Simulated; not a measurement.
# Cu2Br2, HSE06: a self-consistent calculation at fixed positions

Program: an electronic-structure code (development build), plane waves with its own PAW datasets. The cell is strained, with displaced atoms. It was generated, and needn't be a real material.

## Input

Lengths are in Å, energies in eV and positions fractional. Keys for the starting density, mixing and convergence are left out.

```yaml
crystal:
  lattice:
    - [-2.914199, 0.006294, 2.96594]
    - [2.922641, -0.024778, 2.974383]
    - [-0.031072, 5.894539, -0.018484]
  atoms:
    - { symbol: Cu, position: [0.955716, 0.000651, 0.989533], spin: 1.0 }
    - { symbol: Cu, position: [0.523429, 0.518075, 0.51734], spin: 1.0 }
    - { symbol: Br, position: [0.971836, 0.536175, 0.250119], spin: 0.0 }
    - { symbol: Br, position: [0.530397, 0.031987, 0.733609], spin: 0.0 }
kpoints:
  mp_grid: { grid: [3, 3, 2], shift: [0, 0, 0] }
magnetization:
  spin_polarized: true
scf:
  occupations: { method: gaussian, width: 0.2671 }
hamiltonian:
  pseudopotentials: { kind: paw }
  xc: hse06
basis:
  ecutwfc: 420
```

## Result

The hybrid ran on the mesh above. Its free energy and density were then corrected to a 4×4×3 mesh, by adding the change that a PBE run showed between the two meshes.

- Free energy: -18820.1175 eV per cell, -4705.0294 eV per atom (its zero depends on the PAW datasets)
- Valence electrons: 52
- k-points at the start of the run: 10
- Spin: collinear, with every site's spin moment under 0.01 μB

Electrons near each atom are the smooth valence density's integral over a sphere (radii in Å: Cu 1.40, Br 1.40). The spheres may overlap, only waves up to 11 Å⁻¹ are summed, and the values aren't ionic charges.

| Atom | Electrons |
|---|---|
| Cu 1 | 18.34 |
| Cu 2 | 18.40 |
| Br 3 | 6.17 |
| Br 4 | 6.22 |

Long-wave Fourier components of the smooth valence density, as the integral over the cell of the density times exp(-iG·r), in electrons:

| h k l | d, Å | Re | Im |
|---|---|---|---|
| 0 0 1 | 5.894 | -0.52 | 3.00 |
| 0 1 0 | 4.169 | 0.11 | 1.91 |
| 1 0 0 | 4.157 | -0.43 | 8.56 |
| 0 1 -1 | 3.423 | 28.9 | -7.96 |
| 1 0 1 | 3.402 | 29.6 | -5.62 |
| 1 0 -1 | 3.392 | 30.8 | 9.42 |
| 0 1 1 | 3.385 | 31.4 | 4.40 |
| 1 1 0 | 2.970 | 22.8 | 1.42 |
| 0 0 2 | 2.947 | 23.2 | -1.79 |
| 1 -1 0 | 2.918 | 23.2 | 2.46 |
| 1 1 -1 | 2.659 | 0.78 | 4.71 |
| 1 1 1 | 2.646 | -0.37 | 9.72 |
| 1 -1 1 | 2.626 | -1.28 | 6.52 |
| 1 -1 -1 | 2.604 | 0.72 | 2.08 |

This state isn't known to be the ground state.
